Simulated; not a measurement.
# Cu2Ga2S4, PBE: a self-consistent calculation at fixed positions

Program: an electronic-structure code (development build), plane waves with its own PAW datasets. The cell is disordered. It was generated, and needn't be a real material.

## Input

Lengths are in Å, energies in eV and positions fractional. Keys for the starting density, mixing and convergence are left out.

```yaml
crystal:
  lattice:
    - [5.976988, -0.105689, 1.277011]
    - [0.0433, 3.263387, 4.654927]
    - [-1.518317, -2.374274, 4.719455]
  atoms:
    - { symbol: Cu, position: [0.574875, 0.698054, 0.641745] }
    - { symbol: Cu, position: [0.60431, 0.002424, 0.028206] }
    - { symbol: Ga, position: [0.2308, 0.761727, 0.987204] }
    - { symbol: Ga, position: [0.984094, 0.640389, 0.422544] }
    - { symbol: S, position: [0.389417, 0.349499, 0.503947] }
    - { symbol: S, position: [0.96724, 0.321162, 0.944144] }
    - { symbol: S, position: [0.163072, 0.038745, 0.436071] }
    - { symbol: S, position: [0.743421, 0.237453, 0.343383] }
kpoints:
  mp_grid: { grid: [3, 4, 4], shift: [0.0, 0.0, 0.5] }
magnetization:
  spin_polarized: false
scf:
  occupations: { method: fermi_dirac }
  lower_state_search: "off"
hamiltonian:
  pseudopotentials: { kind: paw }
  xc: pbe
basis:
  ecutwfc: 420
```

## Result

- Free energy: -24421.0952 eV per cell, -3052.6369 eV per atom (its zero depends on the PAW datasets)
- Energy extrapolated to zero smearing: -24421.0139 eV per cell
- Valence electrons: 88
- k-points at the start of the run: 24
- Spin: not polarised

Electrons near each atom are the smooth valence density's integral over a sphere (radii in Å: Cu 1.40, Ga 1.40, S 1.32). The spheres may overlap, only waves up to 11 Å⁻¹ are summed, and the values aren't ionic charges.

| Atom | Electrons |
|---|---|
| Cu 1 | 18.02 |
| Cu 2 | 18.00 |
| Ga 3 | 11.62 |
| Ga 4 | 11.73 |
| S 5 | 5.15 |
| S 6 | 5.11 |
| S 7 | 5.16 |
| S 8 | 5.05 |

Long-wave Fourier components of the smooth valence density, as the integral over the cell of the density times exp(-iG·r), in electrons:

| h k l | d, Å | Re | Im |
|---|---|---|---|
| 1 0 0 | 5.925 | -13.3 | 6.98 |
| 0 1 0 | 4.930 | 5.46 | 22.4 |
| 0 0 1 | 4.819 | 0.64 | 2.24 |
| 0 1 1 | 4.758 | 11.8 | -10.2 |
| 1 1 0 | 4.314 | -8.32 | -1.37 |
| 1 0 -1 | 4.123 | -5.77 | 11.1 |
| 1 1 1 | 3.793 | 19.4 | 10.9 |
| 1 -1 -1 | 3.631 | -17.4 | -0.83 |
| 1 0 1 | 3.445 | -7.91 | -14.5 |
| 1 -1 0 | 3.419 | -15.9 | 9.61 |
| 2 0 0 | 2.963 | 11.3 | -24.9 |
| 2 1 0 | 2.848 | 5.91 | -8.72 |
| 1 1 -1 | 2.839 | -13.3 | 8.22 |
| 0 1 -1 | 2.837 | 29.8 | 0.43 |

This state isn't known to be the ground state.
